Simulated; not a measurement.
# La2O2Se, PBE with spin-orbit coupling: a self-consistent calculation at fixed positions

Program: an electronic-structure code (development build), plane waves with its own PAW datasets. The cell matches entry 2310832 of the Crystallography Open Database, at 1.023 times its volume per atom.

## Input

Lengths are in Å, energies in eV and positions fractional. Keys for the starting density, mixing and convergence are left out.

```yaml
crystal:
  lattice:
    - [2.050572, 3.551692, 0.0]
    - [-2.050572, 3.551692, 0.0]
    - [0.0, 0.0, 7.178514]
  atoms:
    - { symbol: La, position: [0.3333, 0.3334, 0.29] }
    - { symbol: La, position: [0.6667, 0.6666, 0.71] }
    - { symbol: O, position: [0.3333, 0.3334, 0.62] }
    - { symbol: O, position: [0.6667, 0.6666, 0.38] }
    - { symbol: Se, position: [0.0, 0.0, 0.0] }
kpoints:
  mp_grid: { grid: [5, 5, 3], shift: [0.0, 0.0, 0.5] }
magnetization:
  noncollinear: true
  spin_orbit: true
scf:
  occupations: { method: fermi_dirac }
hamiltonian:
  pseudopotentials: { kind: paw_fr }
  xc: pbe
basis:
  ecutwfc: 420
```

## Result

- Free energy: -19125.4686 eV per cell, -3825.0937 eV per atom (its zero depends on the PAW datasets)
- Energy extrapolated to zero smearing: -19125.4686 eV per cell
- Valence electrons: 50
- k-points at the start of the run: 24
- Spin: spinor wavefunctions, with every site's spin moment under 0.01 μB

Electrons near each atom are the smooth valence density's integral over a sphere (radii in Å: La 1.40, O 0.95, Se 1.40). The spheres may overlap, only waves up to 11 Å⁻¹ are summed, and the values aren't ionic charges.

| Atom | Electrons |
|---|---|
| La 1 | 8.24 |
| La 2 | 8.24 |
| O 3 | 5.67 |
| O 4 | 5.67 |
| Se 5 | 15.12 |

Long-wave Fourier components of the smooth valence density, as its integral over the cell times exp(-iG·r), in electrons:

| h k l | d, Å | Re | Im |
|---|---|---|---|
| 0 0 1 | 7.178 | 2.10 | 0.00 |
| 0 0 2 | 3.589 | 3.64 | 0.00 |
| 0 1 0 | 3.552 | 1.81 | 0.00 |
| 1 0 0 | 3.552 | 1.82 | 0.00 |
| 1 1 0 | 3.552 | 1.82 | 0.00 |
| 0 1 1 | 3.183 | 14.2 | 0.00 |
| 0 1 -1 | 3.183 | 17.8 | 0.00 |
| 1 0 1 | 3.183 | 14.2 | 0.00 |
| 1 0 -1 | 3.183 | 17.8 | 0.00 |
| 1 1 1 | 3.183 | 17.8 | 0.00 |
| 1 1 -1 | 3.183 | 14.2 | 0.00 |
| 0 1 2 | 2.525 | 7.43 | 0.00 |
| 0 1 -2 | 2.525 | 16.3 | 0.00 |
| 1 0 2 | 2.525 | 7.43 | 0.00 |

This state isn't known to be the ground state.
